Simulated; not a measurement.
# ThAu2In, a composed functional: a self-consistent calculation at fixed positions

Program: an electronic-structure code (development build), plane waves with its own PAW datasets. The cell is disordered. It was generated, and needn't be a real material.

## Input

Lengths are in Å, energies in eV and positions fractional. Keys for the starting density, mixing and convergence are left out.

```yaml
crystal:
  lattice:
    - [4.125636, 0.408123, 0.139744]
    - [-0.704761, 4.44114, -0.206642]
    - [-0.105931, 0.902191, 4.929754]
  atoms:
    - { symbol: Th, position: [0.74264, 0.433089, 0.503246] }
    - { symbol: Au, position: [0.328175, 0.409433, 0.014225] }
    - { symbol: Au, position: [0.274354, 0.871677, 0.262007] }
    - { symbol: In, position: [0.249862, 0.9427, 0.75209] }
kpoints:
  mp_grid: { grid: [4, 4, 4], shift: [0.5, 0.0, 0.0] }
magnetization:
  spin_polarized: false
scf:
  occupations: { method: fermi_dirac, width: 0.015 }
  lower_state_search: "off"
hamiltonian:
  pseudopotentials: { kind: paw }
  xc: { exchange: pbe, correlation: none }
basis:
  ecutwfc: 420
```

## Result

- Free energy: -44639.4233 eV per cell, -11159.8558 eV per atom (its zero depends on the PAW datasets)
- Energy extrapolated to zero smearing: -44639.4220 eV per cell
- Valence electrons: 63
- k-points at the start of the run: 32
- Spin: not polarised

Electrons near each atom are the smooth valence density's integral over a sphere (radii in Å: Th 1.40, Au 1.40, In 1.40). The spheres may overlap, only waves up to 11 Å⁻¹ are summed, and the values aren't ionic charges.

| Atom | Electrons |
|---|---|
| Th 1 | 8.55 |
| Au 2 | 18.18 |
| Au 3 | 18.25 |
| In 4 | 11.95 |

Long-wave Fourier components of the smooth valence density, as its integral over the cell times exp(-iG·r), in electrons:

| h k l | d, Å | Re | Im |
|---|---|---|---|
| 0 0 1 | 4.963 | 7.05 | -6.53 |
| 0 1 0 | 4.450 | 0.77 | 3.46 |
| 1 0 0 | 4.138 | -9.41 | -30.4 |
| 0 1 1 | 3.567 | -1.13 | -5.95 |
| 1 0 1 | 3.240 | -10.8 | -11.9 |
| 1 -1 0 | 3.133 | -3.53 | -12.2 |
| 1 0 -1 | 3.119 | -0.21 | -16.1 |
| 0 1 -1 | 3.107 | -12.4 | -5.30 |
| 1 1 0 | 2.937 | 10.3 | -7.68 |
| 1 -1 -1 | 2.735 | 10.2 | 2.97 |
| 1 1 1 | 2.670 | -3.50 | 9.60 |
| 1 -1 1 | 2.572 | 11.1 | 12.8 |
| 0 0 2 | 2.481 | -3.84 | -0.15 |
| 1 1 -1 | 2.406 | -1.30 | 15.0 |

This state isn't known to be the ground state.
